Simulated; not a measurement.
# Na2N4P2, PBE: a self-consistent calculation at fixed positions

Program: an electronic-structure code (development build), plane waves with its own PAW datasets. The cell is strained, with displaced atoms. It was generated, and needn't be a real material.

## Input

Lengths are in Å, energies in eV and positions fractional. Keys for the starting density, mixing and convergence are left out.

```yaml
crystal:
  lattice:
    - [-2.574076, 2.493006, 3.480247]
    - [2.480641, -2.566759, 3.466218]
    - [2.568505, 2.561188, -3.532813]
  atoms:
    - { symbol: Na, position: [0.508472, 0.520703, 0.007692] }
    - { symbol: Na, position: [0.271666, 0.789535, 0.516293] }
    - { symbol: "N", position: [0.366611, 0.240743, 0.362949] }
    - { symbol: "N", position: [0.73233, 0.085638, 0.101094] }
    - { symbol: "N", position: [0.856315, 0.002168, 0.640219] }
    - { symbol: "N", position: [0.990305, 0.603922, 0.869596] }
    - { symbol: P, position: [0.0189, 0.995336, 0.013758] }
    - { symbol: P, position: [0.71461, 0.258994, 0.496284] }
kpoints:
  mp_grid: { grid: [5, 5, 5], shift: [0.0, 0.0, 0.5] }
magnetization:
  spin_polarized: false
scf:
  occupations: { method: fermi_dirac }
  lower_state_search: "off"
hamiltonian:
  pseudopotentials: { kind: paw }
  xc: pbe
basis:
  ecutwfc: 420
```

## Result

- Free energy: -6023.5240 eV per cell, -752.9405 eV per atom (its zero depends on the PAW datasets)
- Energy extrapolated to zero smearing: -6023.5240 eV per cell
- Valence electrons: 48
- k-points at the start of the run: 63
- Spin: not polarised

Electrons near each atom are the smooth valence density's integral over a sphere (radii in Å: Na 1.40, N 1.02, P 1.39). The spheres may overlap, only waves up to 11 Å⁻¹ are summed, and the values aren't ionic charges.

| Atom | Electrons |
|---|---|
| Na 1 | 8.41 |
| Na 2 | 8.47 |
| N 3 | 5.63 |
| N 4 | 5.12 |
| N 5 | 5.19 |
| N 6 | 5.36 |
| P 7 | 7.68 |
| P 8 | 7.63 |

Long-wave Fourier components of the smooth valence density, as the integral over the cell of the density times exp(-iG·r), in electrons:

| h k l | d, Å | Re | Im |
|---|---|---|---|
| 1 0 -1 | 4.136 | 1.22 | 0.78 |
| 0 1 -1 | 4.127 | -1.61 | 0.42 |
| 1 0 0 | 4.045 | -2.89 | -0.06 |
| 0 1 0 | 4.032 | 1.63 | 1.87 |
| 1 -1 0 | 3.576 | -0.12 | -0.21 |
| 0 0 1 | 3.567 | 0.83 | 0.78 |
| 1 1 -1 | 3.472 | -0.29 | 0.67 |
| 1 1 -2 | 2.531 | 13.4 | 6.50 |
| 1 -1 1 | 2.527 | 7.95 | -0.04 |
| 1 -1 -1 | 2.524 | 9.08 | 3.62 |
| 2 0 -1 | 2.496 | 14.8 | -8.83 |
| 0 2 -1 | 2.486 | 14.9 | -11.8 |
| 1 1 0 | 2.447 | 11.5 | 4.99 |
| 1 0 -2 | 2.167 | -10.9 | -4.17 |

This state isn't known to be the ground state.
